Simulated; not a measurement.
# Mg2Cl4, PBE: a self-consistent calculation at fixed positions

Program: an electronic-structure code (development build), plane waves with its own PAW datasets. The cell is strained, with displaced atoms. It was generated, and needn't be a real material.

## Input

Lengths are in Å, energies in eV and positions fractional. Keys for the starting density, mixing and convergence are left out.

```yaml
crystal:
  lattice:
    - [5.929442, 3.062203, 0.151912]
    - [-1.96041, 3.034367, -0.006861]
    - [0.121398, -1.965735, 5.667198]
  atoms:
    - { symbol: Mg, position: [0.014856, 0.070533, 0.997775] }
    - { symbol: Mg, position: [0.51229, 0.555436, 0.000114] }
    - { symbol: Cl, position: [0.080017, 0.383727, 0.718589] }
    - { symbol: Cl, position: [0.592748, 0.944067, 0.734209] }
    - { symbol: Cl, position: [0.373666, 0.020157, 0.274569] }
    - { symbol: Cl, position: [0.841045, 0.623853, 0.212196] }
kpoints:
  mp_grid: { grid: [3, 5, 3], shift: [0.0, 0.0, 0.5] }
magnetization:
  spin_polarized: false
scf:
  occupations: { method: fermi_dirac }
  lower_state_search: "off"
hamiltonian:
  pseudopotentials: { kind: paw }
  xc: pbe
basis:
  ecutwfc: 420
```

## Result

- Free energy: -8175.7271 eV per cell, -1362.6212 eV per atom (its zero depends on the PAW datasets)
- Energy extrapolated to zero smearing: -8175.7271 eV per cell
- Valence electrons: 48
- k-points at the start of the run: 23
- Spin: not polarised

Electrons near each atom are the smooth valence density's integral over a sphere (radii in Å: Mg 1.40, Cl 1.28). The spheres may overlap, only waves up to 11 Å⁻¹ are summed, and the values aren't ionic charges.

| Atom | Electrons |
|---|---|
| Mg 1 | 8.87 |
| Mg 2 | 9.06 |
| Cl 3 | 6.24 |
| Cl 4 | 6.25 |
| Cl 5 | 6.23 |
| Cl 6 | 6.29 |

Long-wave Fourier components of the smooth valence density, as its integral over the cell times exp(-iG·r), in electrons:

| h k l | d, Å | Re | Im |
|---|---|---|---|
| 1 0 0 | 6.573 | -0.78 | 1.08 |
| 0 0 1 | 5.684 | 16.0 | 0.28 |
| 1 0 -1 | 4.647 | 0.55 | 0.55 |
| 1 0 1 | 4.020 | 0.84 | 2.70 |
| 0 1 -1 | 3.429 | -5.11 | 0.82 |
| 0 1 0 | 3.428 | 1.70 | 0.47 |
| 2 0 0 | 3.287 | 16.4 | -1.91 |
| 1 -1 0 | 3.223 | 8.47 | 4.31 |
| 1 -1 1 | 3.101 | 1.55 | 1.17 |
| 2 0 -1 | 3.044 | 0.04 | -6.25 |
| 1 1 -1 | 2.982 | 15.8 | -5.69 |
| 1 1 0 | 2.884 | -0.02 | -9.27 |
| 0 0 2 | 2.842 | 1.59 | -2.19 |
| 1 0 -2 | 2.759 | -1.00 | 1.18 |

This state isn't known to be the ground state.
